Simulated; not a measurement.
# Ni5Si4, r2SCAN: a self-consistent calculation at fixed positions

Program: an electronic-structure code (development build), plane waves with its own PAW datasets. The system is an isolated atom, molecule or cluster in a periodic box.

## Input

Lengths are in Å, energies in eV and positions fractional. Keys for the starting density, mixing and convergence are left out.

```yaml
crystal:
  lattice:
    - [12.897152, 0.0, 0.0]
    - [0.0, 12.897152, 0.0]
    - [0.0, 0.0, 12.897152]
  atoms:
    - { symbol: Ni, position: [0.354169828, 0.354169828, 0.5], spin: 2 }
    - { symbol: Si, position: [0.5, 0.354169828, 0.412298068] }
    - { symbol: Ni, position: [0.645830172, 0.354169828, 0.5], spin: 2 }
    - { symbol: Ni, position: [0.354169828, 0.645830172, 0.5], spin: 2 }
    - { symbol: Ni, position: [0.5, 0.5, 0.5], spin: 2 }
    - { symbol: Si, position: [0.354169828, 0.5, 0.587701932] }
    - { symbol: Si, position: [0.5, 0.645830172, 0.412298068] }
    - { symbol: Ni, position: [0.645830172, 0.645830172, 0.5], spin: 2 }
    - { symbol: Si, position: [0.645830172, 0.5, 0.587701932] }
kpoints:
  mp_grid: { grid: [1, 1, 1], shift: [0.0, 0.0, 0.0] }
magnetization:
  spin_polarized: true
scf:
  occupations: { method: fermi_dirac, width: 0.0643 }
hamiltonian:
  pseudopotentials: { kind: paw }
  xc: r2scan
basis:
  ecutwfc: 500
```

## Result

- Free energy: -31769.1818 eV per cell, -3529.9091 eV per atom (its zero depends on the PAW datasets)
- Energy extrapolated to zero smearing: -31769.1633 eV per cell
- Valence electrons: 106
- k-points at the start of the run: 1
- Spin: collinear
- Total spin moment of the cell: about 2.0 μB

Electrons near each atom are the smooth valence density's integral over a sphere (radii in Å: Ni 1.38, Si 1.40). The spheres may overlap, only waves up to 11 Å⁻¹ are summed, and the values aren't ionic charges. The spin moments are the program's own, from other spheres that don't overlap.

| Atom | Electrons | Spin moment, μB |
|---|---|---|
| Ni 1 | 17.50 | 0.39 |
| Si 2 | 3.41 | 0.00 |
| Ni 3 | 17.50 | 0.39 |
| Ni 4 | 17.50 | 0.39 |
| Ni 5 | 18.21 | 0.31 |
| Si 6 | 3.41 | 0.00 |
| Si 7 | 3.41 | 0.00 |
| Ni 8 | 17.50 | 0.39 |
| Si 9 | 3.41 | 0.00 |

Long-wave Fourier components of the smooth valence density, as its integral over the cell times exp(-iG·r), in electrons:

| h k l | d, Å | Re | Im |
|---|---|---|---|
| 0 0 1 | 12.897 | -101 | 0.00 |
| 0 1 0 | 12.897 | -72.9 | 0.00 |
| 1 0 0 | 12.897 | -72.9 | 0.00 |
| 0 1 1 | 9.120 | 69.3 | -1.43 |
| 0 1 -1 | 9.120 | 69.3 | 1.43 |
| 1 0 1 | 9.120 | 69.3 | 1.43 |
| 1 0 -1 | 9.120 | 69.3 | -1.43 |
| 1 1 0 | 9.120 | 51.7 | 0.00 |
| 1 -1 0 | 9.120 | 51.7 | 0.00 |
| 1 1 1 | 7.446 | -49.2 | 0.00 |
| 1 1 -1 | 7.446 | -49.2 | 0.00 |
| 1 -1 1 | 7.446 | -49.2 | 0.00 |
| 1 -1 -1 | 7.446 | -49.2 | 0.00 |
| 0 0 2 | 6.449 | 89.2 | 0.00 |

This state isn't known to be the ground state.
